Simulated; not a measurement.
# Co2, a composed functional: a self-consistent calculation at fixed positions

Program: an electronic-structure code (development build), plane waves with its own PAW datasets. The system is an isolated atom, molecule or cluster in a periodic box.

## Input

Lengths are in Å, energies in eV and positions fractional. Keys for the starting density, mixing and convergence are left out.

```yaml
crystal:
  lattice:
    - [10.881315, 0.0, 0.0]
    - [0.0, 10.965718, 0.0]
    - [0.0, 0.0, 12.034837]
  atoms:
    - { symbol: Co, position: [0.84511, 0.464238, 0.771639] }
    - { symbol: Co, position: [0.826713, 0.673943, 0.832505] }
kpoints:
  mp_grid: { grid: [1, 1, 1], shift: [0.0, 0.0, 0.0] }
magnetization:
  spin_polarized: false
scf:
  occupations: { method: cold, width: 0.0602 }
  lower_state_search: "off"
hamiltonian:
  pseudopotentials: { kind: paw }
  xc: { exchange: r2scan, correlation: pbe }
basis:
  ecutwfc: 500
```

## Result

- Free energy: -10249.8250 eV per cell, -5124.9125 eV per atom (its zero depends on the PAW datasets)
- Energy extrapolated to zero smearing: -10249.8250 eV per cell
- Valence electrons: 34
- k-points at the start of the run: 1
- Spin: not polarised

Electrons near each atom are the smooth valence density's integral over a sphere (radii in Å: Co 1.39). The spheres may overlap, only waves up to 11 Å⁻¹ are summed, and the values aren't ionic charges.

| Atom | Electrons |
|---|---|
| Co 1 | 15.92 |
| Co 2 | 15.92 |

Long-wave Fourier components of the smooth valence density, as its integral over the cell times exp(-iG·r), in electrons:

| h k l | d, Å | Re | Im |
|---|---|---|---|
| 0 0 1 | 12.035 | 10.5 | 30.9 |
| 0 1 0 | 10.966 | -23.9 | 11.1 |
| 1 0 0 | 10.881 | 16.9 | 28.3 |
| 0 1 1 | 8.106 | -15.0 | -15.7 |
| 0 1 -1 | 8.106 | 3.09 | 28.8 |
| 1 0 1 | 8.071 | -20.7 | 24.4 |
| 1 0 -1 | 8.071 | 30.6 | -6.60 |
| 1 1 0 | 7.724 | -22.1 | -15.0 |
| 1 -1 0 | 7.724 | -2.58 | -24.4 |
| 1 1 1 | 6.500 | 5.96 | -21.6 |
| 1 1 -1 | 6.500 | -23.0 | 17.4 |
| 1 -1 1 | 6.500 | 24.8 | -11.5 |
| 1 -1 -1 | 6.500 | -19.2 | -4.33 |
| 0 0 2 | 6.017 | -22.9 | 17.6 |

A later search on this cell and these settings reached a state 23 meV per atom lower, so the state above isn't the ground state.
